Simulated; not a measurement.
# KSmS2, PBE: a self-consistent calculation at fixed positions

Program: an electronic-structure code (development build), plane waves with its own PAW datasets. The cell is strained, with displaced atoms. It was generated, and needn't be a real material.

## Input

Lengths are in Å, energies in eV and positions fractional. Keys for the starting density, mixing and convergence are left out.

```yaml
crystal:
  lattice:
    - [2.165686, 3.637787, 0.114661]
    - [-2.053827, 3.573205, 0.128493]
    - [-0.061797, -2.154902, 7.383332]
  atoms:
    - { symbol: K, position: [0.019459, 0.013302, 0.012201] }
    - { symbol: Sm, position: [0.493953, 0.489573, 0.496958] }
    - { symbol: S, position: [0.235001, 0.230005, 0.712979] }
    - { symbol: S, position: [0.786253, 0.768119, 0.298407] }
kpoints:
  mp_grid: { grid: [5, 5, 3], shift: [0.0, 0.5, 0.5] }
magnetization:
  spin_polarized: true
scf:
  occupations: { method: fermi_dirac }
hamiltonian:
  pseudopotentials: { kind: paw }
  xc: pbe
basis:
  ecutwfc: 420
```

## Result

- Free energy: -11593.2497 eV per cell, -2898.3124 eV per atom (its zero depends on the PAW datasets)
- Energy extrapolated to zero smearing: -11593.1511 eV per cell
- Valence electrons: 37
- k-points at the start of the run: 38
- Spin: collinear
- Total spin moment of the cell: about 5.0 μB

Electrons near each atom are the smooth valence density's integral over a sphere (radii in Å: K 1.40, Sm 1.40, S 1.32). The spheres may overlap, only waves up to 11 Å⁻¹ are summed, and the values aren't ionic charges. The spin moments are the program's own, from other spheres that don't overlap.

| Atom | Electrons | Spin moment, μB |
|---|---|---|
| K 1 | 7.84 | -0.01 |
| Sm 2 | 13.62 | 5.25 |
| S 3 | 5.29 | -0.17 |
| S 4 | 5.34 | -0.13 |

Long-wave Fourier components of the smooth valence density, as its integral over the cell times exp(-iG·r), in electrons:

| h k l | d, Å | Re | Im |
|---|---|---|---|
| 0 0 1 | 7.452 | -9.03 | -0.75 |
| 0 0 2 | 3.726 | 9.96 | -0.06 |
| 1 0 0 | 3.656 | -3.16 | -1.18 |
| 0 1 0 | 3.568 | -3.35 | -1.12 |
| 1 1 -1 | 3.516 | -4.23 | -1.59 |
| 1 1 0 | 3.494 | 8.91 | 0.26 |
| 1 0 -1 | 3.475 | 8.84 | 0.14 |
| 0 1 -1 | 3.379 | 8.81 | 0.14 |
| 1 0 1 | 3.118 | 19.3 | -1.06 |
| 0 1 1 | 3.078 | 19.2 | -0.23 |
| 1 1 -2 | 2.937 | 18.4 | 0.34 |
| 1 1 1 | 2.900 | -1.02 | -2.66 |
| 1 0 -2 | 2.808 | -1.64 | 0.14 |
| 0 1 -2 | 2.746 | -1.49 | 0.24 |

This state isn't known to be the ground state. An open f shell has many self-consistent states, and a run often ends in a higher one.
